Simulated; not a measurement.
# O7HfAl2B2, r2SCAN: a self-consistent calculation at fixed positions

Program: an electronic-structure code (development build), plane waves with its own PAW datasets. The cell is a known structure type with other elements put in, at an estimated volume. It was generated, and needn't be a real material.

## Input

Lengths are in Å, energies in eV and positions fractional. Keys for the starting density, mixing and convergence are left out.

```yaml
crystal:
  lattice:
    - [2.401408, 4.159355, 0.0]
    - [-2.401408, 4.159355, 0.0]
    - [0.0, -2.7729, 7.814161]
  atoms:
    - { symbol: O, position: [0.5, 0.4999, 0.4999] }
    - { symbol: O, position: [0.3205, 0.9572, 0.7927] }
    - { symbol: O, position: [0.515, 0.3205, 0.7927] }
    - { symbol: O, position: [0.9572, 0.515, 0.7927] }
    - { symbol: O, position: [0.485, 0.0428, 0.2073] }
    - { symbol: O, position: [0.0428, 0.6795, 0.2073] }
    - { symbol: O, position: [0.6795, 0.485, 0.2073] }
    - { symbol: Hf, position: [0.0, 0.0, 0.0] }
    - { symbol: Al, position: [0.5704, 0.5703, 0.7111] }
    - { symbol: Al, position: [0.4296, 0.4297, 0.2889] }
    - { symbol: B, position: [0.7353, 0.7352, 0.2058] }
    - { symbol: B, position: [0.2647, 0.2648, 0.7942] }
kpoints:
  mp_grid: { grid: [5, 5, 3], shift: [0.5, 0.5, 0.5] }
magnetization:
  spin_polarized: false
scf:
  occupations: { method: gaussian, width: 0.0294 }
  lower_state_search: "off"
hamiltonian:
  pseudopotentials: { kind: paw }
  xc: r2scan
total_charge: 2
basis:
  ecutwfc: 500
```

## Result

- Free energy: -21132.8708 eV per cell, -1761.0726 eV per atom (its zero depends on the PAW datasets)
- Energy extrapolated to zero smearing: -21132.8708 eV per cell
- Valence electrons: 78
- k-points at the start of the run: 38
- Spin: not polarised

Electrons near each atom are the smooth valence density's integral over a sphere (radii in Å: O 0.95, Hf 1.40, Al 1.40, B 1.15). The spheres may overlap, only waves up to 11 Å⁻¹ are summed, and the values aren't ionic charges.

| Atom | Electrons |
|---|---|
| O 1 | 5.87 |
| O 2 | 5.95 |
| O 3 | 5.95 |
| O 4 | 5.95 |
| O 5 | 5.95 |
| O 6 | 5.95 |
| O 7 | 5.95 |
| Hf 8 | 23.02 |
| Al 9 | 5.34 |
| Al 10 | 5.35 |
| B 11 | 5.43 |
| B 12 | 5.43 |

Long-wave Fourier components of the smooth valence density, as its integral over the cell times exp(-iG·r), in electrons:

| h k l | d, Å | Re | Im |
|---|---|---|---|
| 0 0 1 | 7.814 | 27.0 | 0.00 |
| 0 1 0 | 4.095 | 7.66 | 0.00 |
| 1 0 0 | 4.095 | 7.66 | 0.00 |
| 1 1 -1 | 4.095 | 7.66 | 0.00 |
| 0 1 -1 | 3.920 | 16.4 | 0.00 |
| 1 0 -1 | 3.920 | 16.4 | 0.00 |
| 1 1 0 | 3.920 | 16.4 | 0.00 |
| 0 0 2 | 3.907 | -5.72 | 0.01 |
| 0 1 1 | 3.392 | 29.3 | 0.01 |
| 1 0 1 | 3.392 | 29.3 | 0.00 |
| 1 1 -2 | 3.392 | 29.3 | 0.00 |
| 0 1 -2 | 3.111 | 13.3 | 0.00 |
| 1 0 -2 | 3.111 | 13.3 | 0.01 |
| 1 1 1 | 3.111 | 13.3 | -0.01 |

This state isn't known to be the ground state.
